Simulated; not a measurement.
# CoW2B2, PBE with spin-orbit coupling: a self-consistent calculation at fixed positions

Program: an electronic-structure code (development build), plane waves with its own PAW datasets. The cell is strained, with displaced atoms. It was generated, and needn't be a real material.

## Input

Lengths are in Å, energies in eV and positions fractional. Keys for the starting density, mixing and convergence are left out.

```yaml
crystal:
  lattice:
    - [-0.011852, 0.006062, 3.200738]
    - [3.591397, -2.230239, 1.582818]
    - [3.600515, 2.226001, -1.609211]
  atoms:
    - { symbol: Co, position: [0.061705, 0.982609, 0.991138], spin: 3, spin_axis: [0.79506, 0.49154, -0.35534] }
    - { symbol: W, position: [0.4958, 0.699897, 0.696772], spin: 1, spin_axis: [0.79506, 0.49154, -0.35534] }
    - { symbol: W, position: [0.529539, 0.258273, 0.308947], spin: 1, spin_axis: [0.79506, 0.49154, -0.35534] }
    - { symbol: B, position: [0.768458, 0.745531, 0.290637] }
    - { symbol: B, position: [0.141121, 0.336305, 0.662893] }
kpoints:
  mp_grid: { grid: [7, 5, 5], shift: [0.5, 0.0, 0.5] }
magnetization:
  noncollinear: true
  spin_orbit: true
scf:
  occupations: { method: cold, width: 0.0457 }
hamiltonian:
  pseudopotentials: { kind: paw_fr }
  xc: pbe
basis:
  ecutwfc: 420
```

## Result

- Free energy: -26258.4306 eV per cell, -5251.6861 eV per atom (its zero depends on the PAW datasets)
- Energy extrapolated to zero smearing: -26258.4305 eV per cell
- Valence electrons: 51
- k-points at the start of the run: 175
- Spin: spinor wavefunctions, with every site's spin moment under 0.01 μB

Electrons near each atom are the smooth valence density's integral over a sphere (radii in Å: Co 1.39, W 1.40, B 1.15). The spheres may overlap, only waves up to 11 Å⁻¹ are summed, and the values aren't ionic charges.

| Atom | Electrons |
|---|---|
| Co 1 | 17.80 |
| W 2 | 12.84 |
| W 3 | 12.81 |
| B 4 | 3.53 |
| B 5 | 3.36 |

Long-wave Fourier components of the smooth valence density, as its integral over the cell times exp(-iG·r), in electrons:

| h k l | d, Å | Re | Im |
|---|---|---|---|
| 0 1 0 | 3.794 | 9.61 | 1.36 |
| 0 0 1 | 3.790 | 6.17 | 0.67 |
| 0 1 1 | 3.596 | 1.99 | 0.12 |
| 1 0 -1 | 2.932 | 12.1 | -6.03 |
| 1 1 0 | 2.916 | 13.4 | -3.33 |
| 1 0 0 | 2.606 | -0.49 | -3.22 |
| 1 1 -1 | 2.596 | -0.49 | -4.79 |
| 0 1 -1 | 2.231 | 18.6 | 2.49 |
| 1 -1 -1 | 2.117 | 16.5 | -6.64 |
| 0 2 1 | 2.113 | 15.0 | 4.19 |
| 0 1 2 | 2.111 | 15.8 | 2.83 |
| 1 0 -2 | 2.110 | 16.4 | -5.13 |
| 1 1 1 | 2.103 | 17.2 | -1.86 |
| 1 2 0 | 2.100 | 17.4 | -0.36 |

This state isn't known to be the ground state.
